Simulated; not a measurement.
# Sr2CoMgH6, r2SCAN: a self-consistent calculation at fixed positions

Program: an electronic-structure code (development build), plane waves with its own PAW datasets. The cell is a known structure type with other elements put in, then strained and with its atoms displaced. It was generated, and needn't be a real material.

## Input

Lengths are in Å, energies in eV and positions fractional. Keys for the starting density, mixing and convergence are left out.

```yaml
crystal:
  lattice:
    - [0.054037, 5.404273, 0.011624]
    - [5.382781, 0.055435, -0.014504]
    - [2.72938, 2.720116, -3.825046]
  atoms:
    - { symbol: Sr, position: [0.238131, 0.799069, 0.422158] }
    - { symbol: Sr, position: [0.74302, 0.213582, 0.534169] }
    - { symbol: Co, position: [0.019993, 0.013679, 0.949237] }
    - { symbol: Mg, position: [0.468841, 0.497955, 0.055467] }
    - { symbol: H, position: [0.221198, 0.277482, 0.442069] }
    - { symbol: H, position: [0.833982, 0.806675, 0.448014] }
    - { symbol: H, position: [0.189201, 0.231784, 0.061884] }
    - { symbol: H, position: [0.777465, 0.78074, 0.937425] }
    - { symbol: H, position: [0.262601, 0.756483, 0.996313] }
    - { symbol: H, position: [0.685242, 0.172966, 0.035212] }
kpoints:
  mp_grid: { grid: [4, 4, 5], shift: [0.0, 0.0, 0.0] }
magnetization:
  spin_polarized: false
scf:
  occupations: { method: fermi_dirac }
  lower_state_search: "off"
hamiltonian:
  pseudopotentials: { kind: paw }
  xc: r2scan
basis:
  ecutwfc: 500
```

## Result

- Free energy: -14264.5113 eV per cell, -1426.4511 eV per atom (its zero depends on the PAW datasets)
- Energy extrapolated to zero smearing: -14264.4474 eV per cell
- Valence electrons: 53
- k-points at the start of the run: 42
- Spin: not polarised

Electrons near each atom are the smooth valence density's integral over a sphere (radii in Å: Sr 1.40, Co 1.39, Mg 1.40, H 0.66). The spheres may overlap, only waves up to 11 Å⁻¹ are summed, and the values aren't ionic charges.

| Atom | Electrons |
|---|---|
| Sr 1 | 8.20 |
| Sr 2 | 8.14 |
| Co 3 | 16.56 |
| Mg 4 | 9.49 |
| H 5 | 0.74 |
| H 6 | 0.67 |
| H 7 | 0.66 |
| H 8 | 0.68 |
| H 9 | 0.70 |
| H 10 | 0.67 |

Long-wave Fourier components of the smooth valence density, as its integral over the cell times exp(-iG·r), in electrons:

| h k l | d, Å | Re | Im |
|---|---|---|---|
| 1 0 0 | 4.423 | 7.45 | -3.59 |
| 0 1 1 | 4.413 | 7.30 | 6.21 |
| 1 0 1 | 4.403 | 0.53 | 2.98 |
| 0 1 0 | 4.390 | 10.9 | -1.45 |
| 1 1 1 | 3.853 | 11.4 | -1.24 |
| 0 0 1 | 3.824 | 11.3 | -0.53 |
| 1 -1 0 | 3.775 | 12.1 | 0.24 |
| 1 1 2 | 2.715 | 22.8 | 3.76 |
| 1 1 0 | 2.713 | 24.8 | -0.04 |
| 2 0 1 | 2.702 | 24.4 | 2.42 |
| 1 -1 -1 | 2.696 | 23.5 | -0.62 |
| 0 2 1 | 2.691 | 24.8 | -0.51 |
| 1 -1 1 | 2.677 | 23.1 | 3.52 |
| 2 1 1 | 2.321 | 3.67 | -1.30 |

This state isn't known to be the ground state.
